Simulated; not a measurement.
# Si3Sr2Cu, a composed functional: a self-consistent calculation at fixed positions

Program: an electronic-structure code (development build), plane waves with its own PAW datasets. The cell is a known structure type with other elements put in, at an estimated volume. It was generated, and needn't be a real material.

## Input

Lengths are in Å, energies in eV and positions fractional. Keys for the starting density, mixing and convergence are left out.

```yaml
crystal:
  lattice:
    - [0.0, 0.0, 3.787006]
    - [0.0, -4.23314, 0.0]
    - [6.873244, 2.11657, -1.893503]
  atoms:
    - { symbol: Si, position: [0.0, 0.0, 0.0] }
    - { symbol: Sr, position: [0.3521, 0.8521, 0.7042] }
    - { symbol: Sr, position: [0.6479, 0.1479, 0.2958] }
    - { symbol: Cu, position: [0.0, 0.5, 0.0] }
    - { symbol: Si, position: [0.1547, 0.6547, 0.3094] }
    - { symbol: Si, position: [0.8453, 0.3453, 0.6906] }
kpoints:
  mp_grid: { grid: [3, 3, 2], shift: [0, 0, 0] }
magnetization:
  spin_polarized: false
scf:
  occupations: { method: gaussian, width: 0.0182 }
hamiltonian:
  pseudopotentials: { kind: paw }
  xc: { exchange: pbe, correlation: pbe, exx: { coeff: 0.351 } }
basis:
  ecutwfc: 420
```

## Result

The hybrid ran on the mesh above. Its free energy and density were then corrected to a 5×5×3 mesh, by adding the change that a PBE run showed between the two meshes.

- Free energy: -15624.4226 eV per cell, -2604.0704 eV per atom (its zero depends on the PAW datasets)
- Valence electrons: 51
- k-points at the start of the run: 10
- Spin: not polarised

Electrons near each atom are the smooth valence density's integral over a sphere (radii in Å: Si 1.40, Sr 1.40, Cu 1.40). The spheres may overlap, only waves up to 11 Å⁻¹ are summed, and the values aren't ionic charges.

| Atom | Electrons |
|---|---|
| Si 1 | 3.80 |
| Sr 2 | 8.41 |
| Sr 3 | 8.41 |
| Cu 4 | 19.49 |
| Si 5 | 3.53 |
| Si 6 | 3.53 |

Long-wave Fourier components of the smooth valence density, as its integral over the cell times exp(-iG·r), in electrons:

| h k l | d, Å | Re | Im |
|---|---|---|---|
| 0 0 1 | 6.873 | 14.0 | 0.00 |
| 0 1 0 | 4.046 | -9.01 | 0.00 |
| 0 1 -1 | 4.046 | -9.00 | 0.00 |
| 1 0 0 | 3.651 | 12.4 | 0.00 |
| 1 0 -1 | 3.651 | 12.4 | 0.00 |
| 0 0 2 | 3.437 | 5.77 | 0.00 |
| 0 1 1 | 3.109 | -20.4 | 0.00 |
| 0 1 -2 | 3.109 | -20.4 | 0.00 |
| 1 0 1 | 2.919 | 21.8 | 0.00 |
| 1 0 -2 | 2.919 | 21.8 | 0.00 |
| 1 1 -1 | 2.822 | -23.7 | 0.00 |
| 1 -1 0 | 2.822 | -23.6 | 0.00 |
| 1 1 0 | 2.611 | -10.4 | 0.00 |
| 1 1 -2 | 2.611 | -10.4 | 0.00 |

This state isn't known to be the ground state.
